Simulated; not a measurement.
# Sr2H2I2, r2SCAN: a self-consistent calculation at fixed positions

Program: an electronic-structure code (development build), plane waves with its own PAW datasets. The cell matches entry 9009184 of the Crystallography Open Database, at 0.980 times its volume per atom.

## Input

Lengths are in Å, energies in eV and positions fractional. Keys for the starting density, mixing and convergence are left out.

```yaml
crystal:
  lattice:
    - [4.341099, 0.0, 0.0]
    - [0.0, 4.341099, 0.0]
    - [0.0, 0.0, 8.392196]
  atoms:
    - { symbol: Sr, position: [0.0, 0.5, 0.2] }
    - { symbol: Sr, position: [0.5, 0.0, 0.8] }
    - { symbol: H, position: [0.0, 0.0, 0.0] }
    - { symbol: H, position: [0.5, 0.5, 0.0] }
    - { symbol: I, position: [0.0, 0.5, 0.7] }
    - { symbol: I, position: [0.5, 0.0, 0.3] }
kpoints:
  mp_grid: { grid: [4, 4, 2], shift: [0.5, 0.5, 0.0] }
magnetization:
  spin_polarized: false
scf:
  occupations: { method: fermi_dirac, width: 0.0647 }
  lower_state_search: "off"
hamiltonian:
  pseudopotentials: { kind: paw }
  xc: r2scan
basis:
  ecutwfc: 500
```

## Result

- Free energy: -22205.2251 eV per cell, -3700.8709 eV per atom (its zero depends on the PAW datasets)
- Energy extrapolated to zero smearing: -22205.2251 eV per cell
- Valence electrons: 56
- k-points at the start of the run: 6
- Spin: not polarised

Electrons near each atom are the smooth valence density's integral over a sphere (radii in Å: Sr 1.40, H 0.66, I 1.40). The spheres may overlap, only waves up to 11 Å⁻¹ are summed, and the values aren't ionic charges.

| Atom | Electrons |
|---|---|
| Sr 1 | 7.99 |
| Sr 2 | 7.99 |
| H 3 | 0.62 |
| H 4 | 0.62 |
| I 5 | 15.22 |
| I 6 | 15.22 |

Long-wave Fourier components of the smooth valence density, as its integral over the cell times exp(-iG·r), in electrons:

| h k l | d, Å | Re | Im |
|---|---|---|---|
| 0 0 1 | 8.392 | -2.21 | 0.00 |
| 0 0 2 | 4.196 | -28.8 | 0.00 |
| 0 1 1 | 3.856 | 0.00 | -12.0 |
| 0 1 -1 | 3.856 | 0.00 | 12.0 |
| 1 0 1 | 3.856 | 0.00 | 12.0 |
| 1 0 -1 | 3.856 | 0.00 | -12.0 |
| 1 1 0 | 3.070 | -28.4 | 0.00 |
| 1 -1 0 | 3.070 | -28.4 | 0.00 |
| 0 1 2 | 3.017 | 0.00 | 17.5 |
| 0 1 -2 | 3.017 | 0.00 | -17.5 |
| 1 0 2 | 3.017 | 0.00 | -17.5 |
| 1 0 -2 | 3.017 | 0.00 | 17.5 |
| 1 1 1 | 2.883 | 4.91 | 0.00 |
| 1 1 -1 | 2.883 | 4.91 | 0.00 |

This state isn't known to be the ground state.
